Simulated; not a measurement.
# Au3Cu, HSE06: a self-consistent calculation at fixed positions

Program: an electronic-structure code (development build), plane waves with its own PAW datasets. The cell matches entry 9004228 of the Crystallography Open Database, at 1.038 times its volume per atom.

## Input

Lengths are in Å, energies in eV and positions fractional. Keys for the starting density, mixing and convergence are left out.

```yaml
crystal:
  lattice:
    - [4.13866793, 0.0, 0.0]
    - [0.0, 4.13866793, 0.0]
    - [0.0, 0.0, 4.13866793]
  atoms:
    - { symbol: Au, position: [0.0, 0.5, 0.5] }
    - { symbol: Au, position: [0.5, 0.0, 0.5] }
    - { symbol: Au, position: [0.5, 0.5, 0.0] }
    - { symbol: Cu, position: [0.0, 0.0, 0.0], spin: 1.0 }
kpoints:
  mp_grid: { grid: [3, 3, 3], shift: [0, 0, 0] }
magnetization:
  spin_polarized: true
scf:
  occupations: { method: fermi_dirac }
hamiltonian:
  pseudopotentials: { kind: paw }
  xc: hse06
basis:
  ecutwfc: 420
```

## Result

The hybrid ran on the mesh above. Its free energy and density were then corrected to a 4×4×4 mesh, by adding the change that a PBE run showed between the two meshes.

- Free energy: -46080.8241 eV per cell, -11520.2060 eV per atom (its zero depends on the PAW datasets)
- Valence electrons: 76
- k-points at the start of the run: 4
- Spin: collinear, with every site's spin moment under 0.01 μB

Electrons near each atom are the smooth valence density's integral over a sphere (radii in Å: Au 1.40, Cu 1.40). The spheres may overlap, only waves up to 11 Å⁻¹ are summed, and the values aren't ionic charges.

| Atom | Electrons |
|---|---|
| Au 1 | 17.80 |
| Au 2 | 17.80 |
| Au 3 | 17.80 |
| Cu 4 | 18.24 |

Long-wave Fourier components of the smooth valence density, as its integral over the cell times exp(-iG·r), in electrons:

| h k l | d, Å | Re | Im |
|---|---|---|---|
| 0 0 1 | 4.139 | 1.79 | 0.00 |
| 0 1 0 | 4.139 | 1.79 | 0.00 |
| 1 0 0 | 4.139 | 1.79 | 0.00 |
| 0 1 1 | 2.926 | 2.98 | 0.00 |
| 0 1 -1 | 2.926 | 2.98 | 0.00 |
| 1 0 1 | 2.926 | 2.98 | 0.00 |
| 1 0 -1 | 2.926 | 2.98 | 0.00 |
| 1 1 0 | 2.926 | 2.98 | 0.00 |
| 1 -1 0 | 2.926 | 2.98 | 0.00 |
| 1 1 1 | 2.389 | 40.5 | 0.00 |
| 1 1 -1 | 2.389 | 40.5 | 0.00 |
| 1 -1 1 | 2.389 | 40.5 | 0.00 |
| 1 -1 -1 | 2.389 | 40.5 | 0.00 |
| 0 0 2 | 2.069 | 34.2 | 0.00 |

This state isn't known to be the ground state.
